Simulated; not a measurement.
# RuCd2Na3O6, PBE: a self-consistent calculation at fixed positions

Program: an electronic-structure code (development build), plane waves with its own PAW datasets. The cell is a known structure type with other elements put in, then strained and with its atoms displaced. It was generated, and needn't be a real material.

## Input

Lengths are in Å, energies in eV and positions fractional. Keys for the starting density, mixing and convergence are left out.

```yaml
crystal:
  lattice:
    - [2.588617, 4.87254, 0.130016]
    - [2.910347, -5.058777, -0.177207]
    - [1.929426, -0.231771, -5.353754]
  atoms:
    - { symbol: Ru, position: [0.01199, 0.968588, 0.996007] }
    - { symbol: Cd, position: [0.675158, 0.339213, 0.984286] }
    - { symbol: Cd, position: [0.30001, 0.656492, 0.005541] }
    - { symbol: Na, position: [0.513473, 0.490613, 0.510028] }
    - { symbol: Na, position: [0.862938, 0.184732, 0.48344] }
    - { symbol: Na, position: [0.200555, 0.895994, 0.491242] }
    - { symbol: O, position: [0.637858, 0.956085, 0.208034] }
    - { symbol: O, position: [0.063711, 0.35098, 0.804005] }
    - { symbol: O, position: [0.385497, 0.077953, 0.745586] }
    - { symbol: O, position: [0.933735, 0.650595, 0.217765] }
    - { symbol: O, position: [0.770763, 0.770738, 0.785445] }
    - { symbol: O, position: [0.220836, 0.183618, 0.216354] }
kpoints:
  mp_grid: { grid: [4, 4, 4], shift: [0.0, 0.5, 0.0] }
magnetization:
  spin_polarized: false
scf:
  occupations: { method: fermi_dirac }
  lower_state_search: "off"
hamiltonian:
  pseudopotentials: { kind: paw }
  xc: pbe
basis:
  ecutwfc: 420
```

## Result

- Free energy: -30249.1746 eV per cell, -2520.7645 eV per atom (its zero depends on the PAW datasets)
- Energy extrapolated to zero smearing: -30249.0428 eV per cell
- Valence electrons: 119
- k-points at the start of the run: 32
- Spin: not polarised

Electrons near each atom are the smooth valence density's integral over a sphere (radii in Å: Ru 1.40, Cd 1.40, Na 1.40, O 0.95). The spheres may overlap, only waves up to 11 Å⁻¹ are summed, and the values aren't ionic charges.

| Atom | Electrons |
|---|---|
| Ru 1 | 15.77 |
| Cd 2 | 18.89 |
| Cd 3 | 18.77 |
| Na 4 | 8.51 |
| Na 5 | 8.45 |
| Na 6 | 8.89 |
| O 7 | 5.57 |
| O 8 | 5.62 |
| O 9 | 5.65 |
| O 10 | 5.76 |
| O 11 | 5.64 |
| O 12 | 5.66 |

Long-wave Fourier components of the smooth valence density, as its integral over the cell times exp(-iG·r), in electrons:

| h k l | d, Å | Re | Im |
|---|---|---|---|
| 0 0 1 | 5.329 | 30.6 | 0.69 |
| 1 -1 0 | 4.950 | -0.92 | -7.49 |
| 0 1 0 | 4.651 | 2.36 | -1.31 |
| 1 0 0 | 4.497 | 3.39 | -2.10 |
| 0 1 1 | 4.302 | -3.47 | 1.87 |
| 1 0 1 | 4.019 | 1.52 | -2.41 |
| 1 -1 -1 | 3.744 | -7.83 | -1.95 |
| 1 -1 1 | 3.521 | -6.27 | 0.09 |
| 1 0 -1 | 3.051 | 1.74 | 2.13 |
| 0 1 -1 | 3.031 | -9.65 | 6.77 |
| 1 -2 0 | 2.833 | 12.9 | -6.25 |
| 1 -2 -1 | 2.798 | 28.7 | -0.62 |
| 0 1 2 | 2.750 | -4.98 | -2.06 |
| 2 -1 0 | 2.729 | 12.2 | 3.98 |

This state isn't known to be the ground state.
